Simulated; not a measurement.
# Co4I8, PBE: a self-consistent calculation at fixed positions

Program: an electronic-structure code (development build), plane waves with its own PAW datasets. The cell is disordered. It was generated, and needn't be a real material.

## Input

Lengths are in Å, energies in eV and positions fractional. Keys for the starting density, mixing and convergence are left out.

```yaml
crystal:
  lattice:
    - [8.73449, -0.69249, -0.052343]
    - [-0.497628, 7.327768, 0.193449]
    - [0.676715, 0.605318, 6.337233]
  atoms:
    - { symbol: Co, position: [0.462309, 0.980401, 0.389702] }
    - { symbol: Co, position: [0.050631, 0.696392, 0.64831] }
    - { symbol: Co, position: [0.008655, 0.412511, 0.326651] }
    - { symbol: Co, position: [0.137535, 0.123512, 0.619535] }
    - { symbol: I, position: [0.437057, 0.097159, 0.855772] }
    - { symbol: I, position: [0.738836, 0.242871, 0.083221] }
    - { symbol: I, position: [0.245559, 0.43701, 0.914691] }
    - { symbol: I, position: [0.585867, 0.676617, 0.719147] }
    - { symbol: I, position: [0.772312, 0.104635, 0.608519] }
    - { symbol: I, position: [0.470417, 0.452436, 0.322007] }
    - { symbol: I, position: [0.813546, 0.806672, 0.266975] }
    - { symbol: I, position: [0.18495, 0.802727, 0.15266] }
kpoints:
  mp_grid: { grid: [2, 3, 3], shift: [0.5, 0.0, 0.0] }
magnetization:
  spin_polarized: false
scf:
  occupations: { method: fermi_dirac }
  lower_state_search: "off"
hamiltonian:
  pseudopotentials: { kind: paw }
  xc: pbe
basis:
  ecutwfc: 420
```

## Result

- Free energy: -80592.4241 eV per cell, -6716.0353 eV per atom (its zero depends on the PAW datasets)
- Energy extrapolated to zero smearing: -80591.7674 eV per cell
- Valence electrons: 204
- k-points at the start of the run: 9
- Spin: not polarised

Electrons near each atom are the smooth valence density's integral over a sphere (radii in Å: Co 1.39, I 1.40). The spheres may overlap, only waves up to 11 Å⁻¹ are summed, and the values aren't ionic charges.

| Atom | Electrons |
|---|---|
| Co 1 | 15.76 |
| Co 2 | 15.76 |
| Co 3 | 15.81 |
| Co 4 | 15.78 |
| I 5 | 15.00 |
| I 6 | 14.98 |
| I 7 | 14.97 |
| I 8 | 14.99 |
| I 9 | 14.97 |
| I 10 | 14.97 |
| I 11 | 14.97 |
| I 12 | 14.96 |

Long-wave Fourier components of the smooth valence density, as the integral over the cell of the density times exp(-iG·r), in electrons:

| h k l | d, Å | Re | Im |
|---|---|---|---|
| 1 0 0 | 8.614 | -3.27 | -7.33 |
| 0 1 0 | 7.208 | 8.33 | -3.78 |
| 0 0 1 | 6.322 | -19.3 | -5.18 |
| 1 -1 0 | 6.018 | -15.8 | 2.80 |
| 1 0 1 | 5.388 | 0.76 | -12.2 |
| 1 1 0 | 5.141 | -9.22 | 17.6 |
| 0 1 1 | 5.088 | -8.10 | 3.67 |
| 1 0 -1 | 4.848 | -21.3 | -4.97 |
| 0 1 -1 | 4.476 | -17.4 | -18.5 |
| 1 -1 -1 | 4.426 | -5.42 | -21.7 |
| 1 1 1 | 4.338 | 15.9 | 7.82 |
| 2 0 0 | 4.307 | 7.87 | -14.4 |
| 1 -1 1 | 4.294 | -14.0 | 10.1 |
| 2 -1 0 | 3.986 | -28.5 | 0.35 |

This state isn't known to be the ground state. Spin polarisation was switched off, and a magnetic state may lie much lower.
